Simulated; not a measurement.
# Rb3Cl6Sc, PBE: a self-consistent calculation at fixed positions

Program: an electronic-structure code (development build), plane waves with its own PAW datasets. The cell matches entry 7700433 of the Crystallography Open Database, at 1.005 times its volume per atom.

## Input

Lengths are in Å, energies in eV and positions fractional. Keys for the starting density, mixing and convergence are left out.

```yaml
crystal:
  lattice:
    - [0.0, 5.352012, 5.352012]
    - [5.352012, 0.0, 5.352012]
    - [5.352012, 5.352012, 0.0]
  atoms:
    - { symbol: Rb, position: [0.25, 0.25, 0.25] }
    - { symbol: Rb, position: [0.75, 0.75, 0.75] }
    - { symbol: Rb, position: [0.5, 0.5, 0.5] }
    - { symbol: Cl, position: [0.2299, 0.7701, 0.7701] }
    - { symbol: Cl, position: [0.7701, 0.2299, 0.7701] }
    - { symbol: Cl, position: [0.7701, 0.2299, 0.2299] }
    - { symbol: Cl, position: [0.2299, 0.7701, 0.2299] }
    - { symbol: Cl, position: [0.7701, 0.7701, 0.2299] }
    - { symbol: Cl, position: [0.2299, 0.2299, 0.7701] }
    - { symbol: Sc, position: [0.0, 0.0, 0.0] }
kpoints:
  mp_grid: { grid: [3, 3, 3], shift: [0.0, 0.0, 0.0] }
magnetization:
  spin_polarized: false
scf:
  occupations: { method: fermi_dirac, width: 0.0182 }
  lower_state_search: "off"
hamiltonian:
  pseudopotentials: { kind: paw }
  xc: pbe
basis:
  ecutwfc: 420
```

## Result

- Free energy: -18434.8721 eV per cell, -1843.4872 eV per atom (its zero depends on the PAW datasets)
- Energy extrapolated to zero smearing: -18434.8721 eV per cell
- Valence electrons: 80
- k-points at the start of the run: 4
- Spin: not polarised

Electrons near each atom are the smooth valence density's integral over a sphere (radii in Å: Rb 1.40, Cl 1.28, Sc 1.40). The spheres may overlap, only waves up to 11 Å⁻¹ are summed, and the values aren't ionic charges.

| Atom | Electrons |
|---|---|
| Rb 1 | 7.42 |
| Rb 2 | 7.42 |
| Rb 3 | 7.58 |
| Cl 4 | 6.26 |
| Cl 5 | 6.26 |
| Cl 6 | 6.26 |
| Cl 7 | 6.26 |
| Cl 8 | 6.26 |
| Cl 9 | 6.26 |
| Sc 10 | 9.66 |

Long-wave Fourier components of the smooth valence density, as its integral over the cell times exp(-iG·r), in electrons:

| h k l | d, Å | Re | Im |
|---|---|---|---|
| 0 1 0 | 6.180 | 6.57 | 0.00 |
| 1 0 0 | 6.180 | 6.57 | 0.00 |
| 1 1 1 | 6.180 | 6.57 | 0.00 |
| 0 0 1 | 6.180 | 6.57 | 0.00 |
| 0 1 1 | 5.352 | 14.0 | 0.00 |
| 1 0 1 | 5.352 | 14.0 | 0.00 |
| 1 1 0 | 5.352 | 14.0 | 0.00 |
| 1 1 2 | 3.784 | 14.6 | 0.00 |
| 1 2 1 | 3.784 | 14.6 | 0.00 |
| 1 -1 0 | 3.784 | 14.6 | 0.00 |
| 2 1 1 | 3.784 | 14.6 | 0.00 |
| 0 1 -1 | 3.784 | 14.6 | 0.00 |
| 1 0 -1 | 3.784 | 14.6 | 0.00 |
| 0 1 2 | 3.227 | 1.07 | 0.00 |

This state isn't known to be the ground state.
